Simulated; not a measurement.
# O6Rb2KCr, r2SCAN +U: a self-consistent calculation at fixed positions

Program: an electronic-structure code (development build), plane waves with its own PAW datasets. The cell is a known structure type with other elements put in, then strained and with its atoms displaced. It was generated, and needn't be a real material.

## Input

Lengths are in Å, energies in eV and positions fractional. Keys for the starting density, mixing and convergence are left out.

```yaml
crystal:
  lattice:
    - [-0.000776, 4.29708, 4.299459]
    - [4.32288, -0.01188, 4.310564]
    - [4.320899, 4.306204, -0.009899]
  atoms:
    - { symbol: O, position: [0.779046, 0.216309, 0.216776] }
    - { symbol: O, position: [0.21779, 0.775178, 0.218818] }
    - { symbol: O, position: [0.218483, 0.770282, 0.780019] }
    - { symbol: O, position: [0.772383, 0.221319, 0.787917] }
    - { symbol: O, position: [0.213626, 0.228089, 0.765807] }
    - { symbol: O, position: [0.78023, 0.782007, 0.225501] }
    - { symbol: Rb, position: [0.249831, 0.254082, 0.243578] }
    - { symbol: Rb, position: [0.760752, 0.74066, 0.743074] }
    - { symbol: K, position: [0.507883, 0.492976, 0.497316] }
    - { symbol: Cr, position: [0.999177, 0.00854, 0.983347] }
kpoints:
  mp_grid: { grid: [4, 4, 4], shift: [0.0, 0.5, 0.5] }
magnetization:
  spin_polarized: false
scf:
  occupations: { method: fermi_dirac }
  lower_state_search: "off"
hamiltonian:
  pseudopotentials: { kind: paw }
  xc: r2scan
  hubbard:
    projectors: all-electron-ortho-atomic
    sites: [{ species: Cr, l: d, u: 6.5, j: 0.71 }]
basis:
  ecutwfc: 500
```

## Result

- Free energy: -14880.5370 eV per cell, -1488.0537 eV per atom (its zero depends on the PAW datasets)
- Energy extrapolated to zero smearing: -14880.3346 eV per cell
- Valence electrons: 77
- k-points at the start of the run: 32
- Spin: not polarised

Electrons near each atom are the smooth valence density's integral over a sphere (radii in Å: O 0.95, Rb 1.40, K 1.40, Cr 1.40). The spheres may overlap, only waves up to 11 Å⁻¹ are summed, and the values aren't ionic charges.

| Atom | Electrons |
|---|---|
| O 1 | 5.48 |
| O 2 | 5.45 |
| O 3 | 5.48 |
| O 4 | 5.54 |
| O 5 | 5.51 |
| O 6 | 5.47 |
| Rb 7 | 7.47 |
| Rb 8 | 7.47 |
| K 9 | 8.07 |
| Cr 10 | 14.67 |

Eigenvalues of the Hubbard occupation matrices (for one spin):

- Cr 10 3d: 0.35 0.36 0.36 0.51 0.52

Long-wave Fourier components of the smooth valence density, as its integral over the cell times exp(-iG·r), in electrons:

| h k l | d, Å | Re | Im |
|---|---|---|---|
| 0 1 0 | 4.990 | 9.42 | -0.90 |
| 0 0 1 | 4.987 | 10.3 | 1.11 |
| 1 0 0 | 4.973 | 11.1 | 0.49 |
| 1 1 1 | 4.972 | 11.6 | 0.77 |
| 0 1 1 | 4.322 | 16.8 | -0.41 |
| 1 1 0 | 4.310 | 16.8 | 0.73 |
| 1 0 1 | 4.308 | 16.8 | 1.46 |
| 0 1 -1 | 3.054 | 14.8 | -1.02 |
| 1 2 1 | 3.052 | 15.2 | 0.22 |
| 1 -1 0 | 3.052 | 14.9 | 0.23 |
| 1 0 -1 | 3.051 | 14.9 | -1.35 |
| 1 1 2 | 3.050 | 15.1 | 2.00 |
| 2 1 1 | 3.039 | 15.4 | 0.21 |
| 0 2 1 | 2.607 | 2.94 | -0.91 |

This state isn't known to be the ground state.
